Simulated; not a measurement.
# Sr2Ag2As2, a composed functional: a self-consistent calculation at fixed positions

Program: an electronic-structure code (development build), plane waves with its own PAW datasets. The cell is strained, with displaced atoms. It was generated, and needn't be a real material.

## Input

Lengths are in Å, energies in eV and positions fractional. Keys for the starting density, mixing and convergence are left out.

```yaml
crystal:
  lattice:
    - [4.408037, 0.056996, 0.046563]
    - [-2.154658, 3.895513, 0.010726]
    - [0.085241, 0.071887, 7.972788]
  atoms:
    - { symbol: Sr, position: [0.05898, 0.055104, 0.984471] }
    - { symbol: Sr, position: [0.02593, 0.998722, 0.505186] }
    - { symbol: Ag, position: [0.304084, 0.63299, 0.743583] }
    - { symbol: Ag, position: [0.629031, 0.305135, 0.245434] }
    - { symbol: As, position: [0.295263, 0.641896, 0.293244] }
    - { symbol: As, position: [0.662599, 0.332663, 0.743385] }
kpoints:
  mp_grid: { grid: [5, 5, 3], shift: [0.0, 0.0, 0.5] }
magnetization:
  spin_polarized: false
scf:
  occupations: { method: fermi_dirac }
  lower_state_search: "off"
hamiltonian:
  pseudopotentials: { kind: paw }
  xc: { exchange: r2scan, correlation: pbesol }
basis:
  ecutwfc: 500
```

## Result

- Free energy: -32093.9789 eV per cell, -5348.9965 eV per atom (its zero depends on the PAW datasets)
- Energy extrapolated to zero smearing: -32093.9779 eV per cell
- Valence electrons: 88
- k-points at the start of the run: 38
- Spin: not polarised

Electrons near each atom are the smooth valence density's integral over a sphere (radii in Å: Sr 1.40, Ag 1.40, As 1.40). The spheres may overlap, only waves up to 11 Å⁻¹ are summed, and the values aren't ionic charges.

| Atom | Electrons |
|---|---|
| Sr 1 | 8.06 |
| Sr 2 | 8.13 |
| Ag 3 | 18.28 |
| Ag 4 | 18.21 |
| As 5 | 14.26 |
| As 6 | 14.35 |

Long-wave Fourier components of the smooth valence density, as the integral over the cell of the density times exp(-iG·r), in electrons:

| h k l | d, Å | Re | Im |
|---|---|---|---|
| 0 0 1 | 7.971 | -4.66 | 1.59 |
| 0 0 2 | 3.985 | -39.6 | 3.91 |
| 0 1 0 | 3.923 | -16.6 | -6.06 |
| 1 0 0 | 3.884 | -13.1 | -7.64 |
| 1 -1 0 | 3.801 | -14.1 | -2.04 |
| 0 1 1 | 3.544 | -3.26 | -7.43 |
| 1 0 1 | 3.529 | 4.28 | 5.09 |
| 0 1 -1 | 3.496 | 7.22 | -1.89 |
| 1 0 -1 | 3.455 | -3.00 | -0.58 |
| 1 -1 1 | 3.444 | -4.01 | -1.05 |
| 1 -1 -1 | 3.418 | 8.06 | -3.16 |
| 0 1 2 | 2.820 | 26.1 | 1.61 |
| 1 0 2 | 2.820 | 33.2 | 0.44 |
| 0 1 -2 | 2.772 | 34.1 | 4.32 |

This state isn't known to be the ground state.
